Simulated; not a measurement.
# Rb3CsGe, a composed functional: a self-consistent calculation at fixed positions

Program: an electronic-structure code (development build), plane waves with its own PAW datasets. The cell is a known structure type with other elements put in, at an estimated volume. It was generated, and needn't be a real material.

## Input

Lengths are in Å, energies in eV and positions fractional. Keys for the starting density, mixing and convergence are left out.

```yaml
crystal:
  lattice:
    - [4.207809, 2.429375, 3.560895]
    - [-4.207809, 2.429375, 3.560895]
    - [0.0, -4.85876, 3.560895]
  atoms:
    - { symbol: Rb, position: [0.50693, 0.99874, 0.50693] }
    - { symbol: Rb, position: [0.50693, 0.50693, 0.99874] }
    - { symbol: Rb, position: [0.99874, 0.50693, 0.50693] }
    - { symbol: Cs, position: [0.01, 0.01, 0.01] }
    - { symbol: Ge, position: [0.53943, 0.53943, 0.53943] }
kpoints:
  mp_grid: { grid: [3, 3, 3], shift: [0.5, 0.5, 0.5] }
magnetization:
  spin_polarized: false
scf:
  occupations: { method: fermi_dirac }
  lower_state_search: "off"
hamiltonian:
  pseudopotentials: { kind: paw }
  xc: { exchange: r2scan, correlation: pbe }
basis:
  ecutwfc: 500
```

## Result

- Free energy: -19817.0083 eV per cell, -3963.4017 eV per atom (its zero depends on the PAW datasets)
- Energy extrapolated to zero smearing: -19816.9698 eV per cell
- Valence electrons: 50
- k-points at the start of the run: 6
- Spin: not polarised

Electrons near each atom are the smooth valence density's integral over a sphere (radii in Å: Rb 1.40, Cs 1.40, Ge 1.40). The spheres may overlap, only waves up to 11 Å⁻¹ are summed, and the values aren't ionic charges.

| Atom | Electrons |
|---|---|
| Rb 1 | 7.57 |
| Rb 2 | 7.57 |
| Rb 3 | 7.57 |
| Cs 4 | 6.68 |
| Ge 5 | 12.97 |

Long-wave Fourier components of the smooth valence density, as its integral over the cell times exp(-iG·r), in electrons:

| h k l | d, Å | Re | Im |
|---|---|---|---|
| 0 0 1 | 6.021 | -13.3 | 3.50 |
| 0 1 0 | 6.021 | -13.3 | 3.50 |
| 1 0 0 | 6.021 | -13.3 | 3.50 |
| 0 1 1 | 4.308 | 9.35 | -6.22 |
| 1 0 1 | 4.308 | 9.35 | -6.22 |
| 1 1 0 | 4.308 | 9.35 | -6.22 |
| 0 1 -1 | 4.208 | 10.7 | 0.00 |
| 1 0 -1 | 4.208 | 10.7 | 0.00 |
| 1 -1 0 | 4.208 | 10.7 | 0.00 |
| 1 1 1 | 3.561 | 11.1 | 5.18 |
| 1 1 -1 | 3.449 | 8.31 | 1.91 |
| 1 -1 1 | 3.449 | 8.31 | 1.91 |
| 1 -1 -1 | 3.449 | 8.31 | -1.91 |
| 0 0 2 | 3.010 | 23.8 | -5.67 |

This state isn't known to be the ground state.
